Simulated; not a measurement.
# P2S2Ho2, r2SCAN +U: a self-consistent calculation at fixed positions

Program: an electronic-structure code (development build), plane waves with its own PAW datasets. The cell is a known structure type with other elements put in, then strained and with its atoms displaced. It was generated, and needn't be a real material.

## Input

Lengths are in Å, energies in eV and positions fractional. Keys for the starting density, mixing and convergence are left out.

```yaml
crystal:
  lattice:
    - [3.941877, 0.031444, -0.054343]
    - [0.031444, 3.960043, 0.022486]
    - [-0.098431, 0.04073, 7.020825]
  atoms:
    - { symbol: P, position: [0.753873, 0.237476, 0.979619] }
    - { symbol: P, position: [0.221291, 0.732302, 0.986932] }
    - { symbol: S, position: [0.251258, 0.254957, 0.673335] }
    - { symbol: S, position: [0.739023, 0.751895, 0.35802] }
    - { symbol: Ho, position: [0.269774, 0.218614, 0.273201] }
    - { symbol: Ho, position: [0.737144, 0.772005, 0.766332] }
kpoints:
  mp_grid: { grid: [5, 5, 3], shift: [0.0, 0.5, 0.5] }
magnetization:
  spin_polarized: false
scf:
  occupations: { method: fermi_dirac }
hamiltonian:
  pseudopotentials: { kind: paw }
  xc: r2scan
  hubbard:
    projectors: all-electron-ortho-atomic
    sites: [{ species: P, l: p, u_eff: 4.13 }]
basis:
  ecutwfc: 500
```

## Result

- Free energy: -25985.9157 eV per cell, -4330.9860 eV per atom (its zero depends on the PAW datasets)
- Energy extrapolated to zero smearing: -25985.6242 eV per cell
- Valence electrons: 64
- k-points at the start of the run: 38
- Spin: not polarised

Electrons near each atom are the smooth valence density's integral over a sphere (radii in Å: P 1.39, S 1.32, Ho 1.40). The spheres may overlap, only waves up to 11 Å⁻¹ are summed, and the values aren't ionic charges.

| Atom | Electrons |
|---|---|
| P 1 | 4.70 |
| P 2 | 4.67 |
| S 3 | 5.35 |
| S 4 | 5.37 |
| Ho 5 | 18.93 |
| Ho 6 | 19.34 |

Eigenvalues of the Hubbard occupation matrices (for one spin):

- P 1 3p: 0.48 0.54 0.65
- P 2 3p: 0.47 0.54 0.66

Long-wave Fourier components of the smooth valence density, as its integral over the cell times exp(-iG·r), in electrons:

| h k l | d, Å | Re | Im |
|---|---|---|---|
| 0 0 1 | 7.018 | 1.80 | 1.54 |
| 0 1 0 | 3.959 | 5.17 | 0.31 |
| 1 0 0 | 3.940 | -2.95 | 0.25 |
| 0 0 2 | 3.509 | -26.9 | 8.86 |
| 1 0 -1 | 3.478 | 24.7 | 2.31 |
| 0 1 1 | 3.466 | -23.6 | 2.16 |
| 0 1 -1 | 3.431 | 23.0 | 4.03 |
| 1 0 1 | 3.396 | -22.9 | 4.00 |
| 1 1 0 | 2.816 | -27.4 | 0.33 |
| 1 -1 0 | 2.771 | 26.1 | -0.99 |
| 1 0 -2 | 2.658 | 5.76 | 1.14 |
| 0 1 2 | 2.642 | -6.73 | 1.57 |
| 1 1 -1 | 2.624 | 7.04 | 0.70 |
| 0 1 -2 | 2.611 | -1.29 | -0.77 |

This state isn't known to be the ground state.
